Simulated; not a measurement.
# Cd2Cr4O8, PBE: a self-consistent calculation at fixed positions

Program: an electronic-structure code (development build), plane waves with its own PAW datasets. The cell matches entry 9012440 of the Crystallography Open Database, at 1.002 times its volume per atom.

## Input

Lengths are in Å, energies in eV and positions fractional. Keys for the starting density, mixing and convergence are left out.

```yaml
crystal:
  lattice:
    - [0.0, 4.28563315, 4.28563315]
    - [4.28563315, 0.0, 4.28563315]
    - [4.28563315, 4.28563315, 0.0]
  atoms:
    - { symbol: Cd, position: [0.0, 0.0, 0.0] }
    - { symbol: Cd, position: [0.25, 0.25, 0.25] }
    - { symbol: Cr, position: [0.625, 0.625, 0.625] }
    - { symbol: Cr, position: [0.125, 0.625, 0.625] }
    - { symbol: Cr, position: [0.625, 0.625, 0.125] }
    - { symbol: Cr, position: [0.625, 0.125, 0.625] }
    - { symbol: O, position: [0.385, 0.385, 0.385] }
    - { symbol: O, position: [0.405, 0.865, 0.865] }
    - { symbol: O, position: [0.385, 0.385, 0.845] }
    - { symbol: O, position: [0.865, 0.405, 0.865] }
    - { symbol: O, position: [0.845, 0.385, 0.385] }
    - { symbol: O, position: [0.865, 0.865, 0.865] }
    - { symbol: O, position: [0.385, 0.845, 0.385] }
    - { symbol: O, position: [0.865, 0.865, 0.405] }
  symmetry: { detect: false, time_reversal: true }
kpoints:
  mp_grid: { grid: [4, 4, 4], shift: [0.0, 0.0, 0.0] }
magnetization:
  spin_polarized: true
scf:
  occupations: { method: fermi_dirac, width: 0.1467 }
  lower_state_search: "off"
hamiltonian:
  pseudopotentials: { kind: paw }
  xc: pbe
basis:
  ecutwfc: 420
```

## Result

- Free energy: -34561.9448 eV per cell, -2468.7103 eV per atom (its zero depends on the PAW datasets)
- Energy extrapolated to zero smearing: -34561.9385 eV per cell
- Valence electrons: 144
- k-points at the start of the run: 36
- Spin: collinear
- Total spin moment of the cell: about 0.0 μB

Electrons near each atom are the smooth valence density's integral over a sphere (radii in Å: Cd 1.40, Cr 1.40, O 0.95). The spheres may overlap, only waves up to 11 Å⁻¹ are summed, and the values aren't ionic charges. The spin moments are the program's own, from other spheres that don't overlap.

| Atom | Electrons | Spin moment, μB |
|---|---|---|
| Cd 1 | 19.37 | 0.00 |
| Cd 2 | 19.37 | 0.00 |
| Cr 3 | 13.67 | 2.43 |
| Cr 4 | 13.67 | -2.43 |
| Cr 5 | 13.67 | -2.43 |
| Cr 6 | 13.67 | 2.43 |
| O 7 | 5.73 | 0.00 |
| O 8 | 5.73 | 0.00 |
| O 9 | 5.73 | 0.00 |
| O 10 | 5.73 | 0.00 |
| O 11 | 5.73 | 0.00 |
| O 12 | 5.73 | 0.00 |
| O 13 | 5.73 | 0.00 |
| O 14 | 5.73 | 0.00 |

Long-wave Fourier components of the smooth valence density, as its integral over the cell times exp(-iG·r), in electrons:

| h k l | d, Å | Re | Im |
|---|---|---|---|
| 0 0 1 | 4.949 | -2.53 | 2.53 |
| 0 1 0 | 4.949 | -2.53 | 2.53 |
| 1 0 0 | 4.949 | -2.53 | 2.53 |
| 1 1 1 | 4.949 | -2.53 | -2.53 |
| 0 1 -1 | 3.030 | 27.6 | 0.00 |
| 1 0 -1 | 3.030 | 27.7 | 0.00 |
| 1 1 2 | 3.030 | 27.6 | 0.00 |
| 1 2 1 | 3.030 | 27.7 | 0.00 |
| 1 -1 0 | 3.030 | 27.6 | 0.00 |
| 2 1 1 | 3.030 | 27.6 | 0.00 |
| 1 1 -1 | 2.584 | 23.2 | -23.2 |
| 1 2 0 | 2.584 | 23.2 | 23.2 |
| 2 1 0 | 2.584 | 23.2 | 23.2 |
| 2 2 1 | 2.584 | 23.2 | -23.2 |

This state isn't known to be the ground state.
